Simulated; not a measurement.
# Ga2H2SrMgAlF5, r2SCAN: a self-consistent calculation at fixed positions

Program: an electronic-structure code (development build), plane waves with its own PAW datasets. The cell is a stack of two films. It was generated, and needn't be a real material.

## Input

Lengths are in Å, energies in eV and positions fractional. Keys for the starting density, mixing and convergence are left out.

```yaml
crystal:
  lattice:
    - [4.580587, 0.000285, -0.026822]
    - [-0.066619, -4.63269, -0.014819]
    - [-0.042208, 0.023187, 7.270727]
  atoms:
    - { symbol: Ga, position: [0.65162, 0.86161, 0.087029] }
    - { symbol: Ga, position: [0.157445, 0.908964, 0.226411] }
    - { symbol: H, position: [0.662197, 0.505748, 0.087368] }
    - { symbol: H, position: [0.153841, 0.288133, 0.217869] }
    - { symbol: Sr, position: [0.651477, 0.415541, 0.378128] }
    - { symbol: Mg, position: [0.89247, 0.961212, 0.871262] }
    - { symbol: Al, position: [0.391584, 0.464664, 0.874914] }
    - { symbol: F, position: [0.643086, 0.226196, 0.880161] }
    - { symbol: F, position: [0.149605, 0.686001, 0.896621] }
    - { symbol: F, position: [0.269314, 0.337427, 0.6505] }
    - { symbol: F, position: [0.606482, 0.687524, 0.74581] }
    - { symbol: F, position: [0.933076, 0.994309, 0.559348] }
kpoints:
  mp_grid: { grid: [4, 4, 3], shift: [0.5, 0.0, 0.0] }
magnetization:
  spin_polarized: false
scf:
  occupations: { method: fermi_dirac }
  lower_state_search: "off"
hamiltonian:
  pseudopotentials: { kind: paw }
  xc: r2scan
basis:
  ecutwfc: 500
```

## Result

- Free energy: -17686.8036 eV per cell, -1473.9003 eV per atom (its zero depends on the PAW datasets)
- Energy extrapolated to zero smearing: -17686.7991 eV per cell
- Valence electrons: 86
- k-points at the start of the run: 24
- Spin: not polarised

Electrons near each atom are the smooth valence density's integral over a sphere (radii in Å: Ga 1.40, H 0.66, Sr 1.40, Mg 1.40, Al 1.40, F 0.96). The spheres may overlap, only waves up to 11 Å⁻¹ are summed, and the values aren't ionic charges.

| Atom | Electrons |
|---|---|
| Ga 1 | 12.64 |
| Ga 2 | 12.10 |
| H 3 | 0.74 |
| H 4 | 0.65 |
| Sr 5 | 7.97 |
| Mg 6 | 11.04 |
| Al 7 | 6.23 |
| F 8 | 6.97 |
| F 9 | 6.96 |
| F 10 | 6.78 |
| F 11 | 6.85 |
| F 12 | 6.70 |

Long-wave Fourier components of the smooth valence density, as its integral over the cell times exp(-iG·r), in electrons:

| h k l | d, Å | Re | Im |
|---|---|---|---|
| 0 0 1 | 7.270 | 14.5 | 6.08 |
| 0 1 0 | 4.633 | 15.3 | 12.1 |
| 1 0 0 | 4.580 | 1.12 | 9.72 |
| 0 1 -1 | 3.918 | 4.71 | 20.1 |
| 1 0 -1 | 3.896 | 1.25 | 6.87 |
| 0 1 1 | 3.896 | 14.2 | 7.07 |
| 1 0 1 | 3.855 | -7.25 | 6.38 |
| 0 0 2 | 3.635 | -6.98 | 2.42 |
| 1 -1 0 | 3.281 | 16.2 | 1.20 |
| 1 1 0 | 3.234 | 14.1 | 9.99 |
| 1 -1 -1 | 2.995 | 3.52 | -1.98 |
| 1 -1 1 | 2.986 | -21.0 | 11.8 |
| 1 1 -1 | 2.969 | 10.1 | 9.02 |
| 1 1 1 | 2.941 | -16.5 | 5.92 |

This state isn't known to be the ground state.
